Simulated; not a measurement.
# Nb2Au2S2, a composed functional: a self-consistent calculation at fixed positions

Program: an electronic-structure code (development build), plane waves with its own PAW datasets. The cell is a known structure type with other elements put in, at an estimated volume. It was generated, and needn't be a real material.

## Input

Lengths are in Å, energies in eV and positions fractional. Keys for the starting density, mixing and convergence are left out.

```yaml
crystal:
  lattice:
    - [2.859288, 3.560503, 0.0]
    - [2.859288, -3.560503, 0.0]
    - [0.0, 0.0, -5.914518]
  atoms:
    - { symbol: Nb, position: [0.373, 0.627, 0.75] }
    - { symbol: Nb, position: [0.627, 0.373, 0.25] }
    - { symbol: Au, position: [0.0, 0.0, 0.0] }
    - { symbol: Au, position: [0.0, 0.0, 0.5] }
    - { symbol: S, position: [0.792, 0.208, 0.75] }
    - { symbol: S, position: [0.208, 0.792, 0.25] }
kpoints:
  mp_grid: { grid: [3, 3, 2], shift: [0, 0, 0] }
magnetization:
  spin_polarized: false
scf:
  occupations: { method: fermi_dirac }
hamiltonian:
  pseudopotentials: { kind: paw }
  xc:
    exchange: pbe
    correlation: pbe
    exx: { coeff: 0.2, omega: 0.303 }
basis:
  ecutwfc: 420
```

## Result

The hybrid ran on the mesh above. Its free energy and density were then corrected to a 4×4×3 mesh, by adding the change that a PBE run showed between the two meshes.

- Free energy: -37210.2754 eV per cell, -6201.7126 eV per atom (its zero depends on the PAW datasets)
- Valence electrons: 76
- k-points at the start of the run: 8
- Spin: not polarised

Electrons near each atom are the smooth valence density's integral over a sphere (radii in Å: Nb 1.40, Au 1.40, S 1.32). The spheres may overlap, only waves up to 11 Å⁻¹ are summed, and the values aren't ionic charges.

| Atom | Electrons |
|---|---|
| Nb 1 | 10.88 |
| Nb 2 | 10.88 |
| Au 3 | 18.47 |
| Au 4 | 18.47 |
| S 5 | 6.04 |
| S 6 | 6.04 |

Long-wave Fourier components of the smooth valence density, as its integral over the cell times exp(-iG·r), in electrons:

| h k l | d, Å | Re | Im |
|---|---|---|---|
| 0 1 0 | 4.459 | 19.1 | 0.00 |
| 1 0 0 | 4.459 | 19.1 | 0.00 |
| 1 -1 0 | 3.561 | 20.7 | 0.00 |
| 0 1 1 | 3.560 | -4.95 | 0.00 |
| 0 1 -1 | 3.560 | 4.95 | 0.00 |
| 1 0 1 | 3.560 | 4.95 | 0.00 |
| 1 0 -1 | 3.560 | -4.95 | 0.00 |
| 1 -1 1 | 3.050 | -16.0 | 0.00 |
| 1 -1 -1 | 3.050 | 16.0 | 0.00 |
| 0 0 2 | 2.957 | 5.00 | 0.00 |
| 1 1 0 | 2.859 | 39.8 | 0.00 |
| 0 1 2 | 2.465 | 25.3 | 0.00 |
| 0 1 -2 | 2.465 | 25.3 | 0.00 |
| 1 0 2 | 2.465 | 25.3 | 0.00 |

This state isn't known to be the ground state.
